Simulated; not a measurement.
# Er3Sn2NiAl3, PBE: a self-consistent calculation at fixed positions

Program: an electronic-structure code (development build), plane waves with its own PAW datasets. The cell is a known structure type with other elements put in, then strained and with its atoms displaced. It was generated, and needn't be a real material.

## Input

Lengths are in Å, energies in eV and positions fractional. Keys for the starting density, mixing and convergence are left out.

```yaml
crystal:
  lattice:
    - [7.222392, 0.217407, 0.006807]
    - [-3.422916, 5.952482, 0.049511]
    - [0.00413, 0.037075, 4.077359]
  atoms:
    - { symbol: Er, position: [0.004749, 0.382302, 0.526996] }
    - { symbol: Er, position: [0.429963, 0.972299, 0.452943] }
    - { symbol: Er, position: [0.589996, 0.574144, 0.515282] }
    - { symbol: Sn, position: [0.656961, 0.303614, 0.934538] }
    - { symbol: Sn, position: [0.347868, 0.674189, 0.022174] }
    - { symbol: Ni, position: [0.9637, 0.969065, 0.492455] }
    - { symbol: Al, position: [0.814296, 0.006583, 0.01189] }
    - { symbol: Al, position: [0.236169, 0.273564, 0.962277] }
    - { symbol: Al, position: [0.993158, 0.758813, 0.048367] }
kpoints:
  mp_grid: { grid: [3, 3, 5], shift: [0.5, 0.0, 0.5] }
magnetization:
  spin_polarized: false
scf:
  occupations: { method: fermi_dirac }
  lower_state_search: "off"
hamiltonian:
  pseudopotentials: { kind: paw }
  xc: pbe
basis:
  ecutwfc: 420
```

## Result

- Free energy: -55761.1401 eV per cell, -6195.6822 eV per atom (its zero depends on the PAW datasets)
- Energy extrapolated to zero smearing: -55760.3202 eV per cell
- Valence electrons: 121
- k-points at the start of the run: 23
- Spin: not polarised

Electrons near each atom are the smooth valence density's integral over a sphere (radii in Å: Er 1.40, Sn 1.40, Ni 1.38, Al 1.40). The spheres may overlap, only waves up to 11 Å⁻¹ are summed, and the values aren't ionic charges.

| Atom | Electrons |
|---|---|
| Er 1 | 20.19 |
| Er 2 | 20.22 |
| Er 3 | 20.19 |
| Sn 4 | 12.62 |
| Sn 5 | 12.75 |
| Ni 6 | 17.80 |
| Al 7 | 2.36 |
| Al 8 | 2.18 |
| Al 9 | 2.11 |

Long-wave Fourier components of the smooth valence density, as its integral over the cell times exp(-iG·r), in electrons:

| h k l | d, Å | Re | Im |
|---|---|---|---|
| 1 0 0 | 6.369 | -8.96 | 5.54 |
| 0 1 0 | 6.052 | -3.82 | 1.49 |
| 1 -1 0 | 6.036 | -6.55 | 8.55 |
| 0 0 1 | 4.077 | -42.8 | 1.31 |
| 1 1 0 | 3.616 | 14.4 | -24.8 |
| 2 -1 0 | 3.606 | 21.3 | 32.9 |
| 1 0 1 | 3.450 | -17.7 | -1.88 |
| 1 -2 0 | 3.433 | 1.79 | -26.5 |
| 1 0 -1 | 3.418 | -5.00 | -8.55 |
| 0 1 1 | 3.409 | -2.55 | -11.2 |
| 1 -1 -1 | 3.391 | -13.3 | -6.06 |
| 1 -1 1 | 3.366 | -11.5 | -2.33 |
| 0 1 -1 | 3.354 | -16.6 | 7.33 |
| 2 0 0 | 3.185 | 37.0 | 3.97 |

This state isn't known to be the ground state.
